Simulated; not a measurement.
# F3PdSr2, a composed functional: a self-consistent calculation at fixed positions

Program: an electronic-structure code (development build), plane waves with its own PAW datasets. The cell is a known structure type with other elements put in, at an estimated volume. It was generated, and needn't be a real material.

## Input

Lengths are in Å, energies in eV and positions fractional. Keys for the starting density, mixing and convergence are left out.

```yaml
crystal:
  lattice:
    - [0.0, 3.621154, 0.0]
    - [4.077507, 0.0, 0.0]
    - [2.038754, 1.810577, -6.572614]
  atoms:
    - { symbol: F, position: [0.0, 0.5, 0.0], spin: 0.0 }
    - { symbol: Pd, position: [0.0, 0.0, 0.0], spin: 1.0 }
    - { symbol: F, position: [0.161, 0.161, 0.678], spin: 0.0 }
    - { symbol: F, position: [0.839, 0.839, 0.322], spin: 0.0 }
    - { symbol: Sr, position: [0.353, 0.353, 0.294], spin: 0.0 }
    - { symbol: Sr, position: [0.647, 0.647, 0.706], spin: 0.0 }
kpoints:
  mp_grid: { grid: [3, 3, 2], shift: [0, 0, 0] }
magnetization:
  spin_polarized: true
scf:
  occupations: { method: gaussian, width: 0.1841 }
hamiltonian:
  pseudopotentials: { kind: paw }
  xc:
    exchange: pbe
    correlation: pbe
    exx: { coeff: 0.357, omega: 0.315 }
basis:
  ecutwfc: 420
```

## Result

The hybrid ran on the mesh above. Its free energy and density were then corrected to a 5×5×3 mesh, by adding the change that a PBE run showed between the two meshes.

- Free energy: -16499.3152 eV per cell, -2749.8859 eV per atom (its zero depends on the PAW datasets)
- Valence electrons: 59
- k-points at the start of the run: 10
- Spin: collinear
- Total spin moment of the cell: about -0.3 μB

Electrons near each atom are the smooth valence density's integral over a sphere (radii in Å: F 0.96, Pd 1.40, Sr 1.40). The spheres may overlap, only waves up to 11 Å⁻¹ are summed, and the values aren't ionic charges. The spin moments are the program's own, from other spheres that don't overlap.

| Atom | Electrons | Spin moment, μB |
|---|---|---|
| F 1 | 6.84 | -0.01 |
| Pd 2 | 17.69 | -0.01 |
| F 3 | 6.77 | -0.01 |
| F 4 | 6.77 | -0.01 |
| Sr 5 | 8.03 | -0.02 |
| Sr 6 | 8.03 | -0.02 |

Long-wave Fourier components of the smooth valence density, as its integral over the cell times exp(-iG·r), in electrons:

| h k l | d, Å | Re | Im |
|---|---|---|---|
| 0 0 1 | 6.573 | 12.9 | 0.00 |
| 0 1 0 | 3.894 | 7.25 | 0.00 |
| 0 1 1 | 3.894 | 7.24 | 0.00 |
| 1 0 0 | 3.491 | 18.5 | 0.00 |
| 1 0 1 | 3.491 | 18.5 | 0.00 |
| 0 0 2 | 3.286 | 2.67 | 0.00 |
| 0 1 -1 | 2.985 | 4.01 | 0.00 |
| 0 1 2 | 2.985 | 4.02 | 0.00 |
| 1 0 2 | 2.791 | 13.6 | 0.00 |
| 1 0 -1 | 2.791 | 13.6 | 0.00 |
| 1 1 1 | 2.708 | 24.1 | 0.00 |
| 1 -1 0 | 2.708 | 24.1 | 0.00 |
| 1 1 0 | 2.503 | -1.30 | 0.00 |
| 1 1 2 | 2.503 | -1.30 | 0.00 |

This state isn't known to be the ground state.
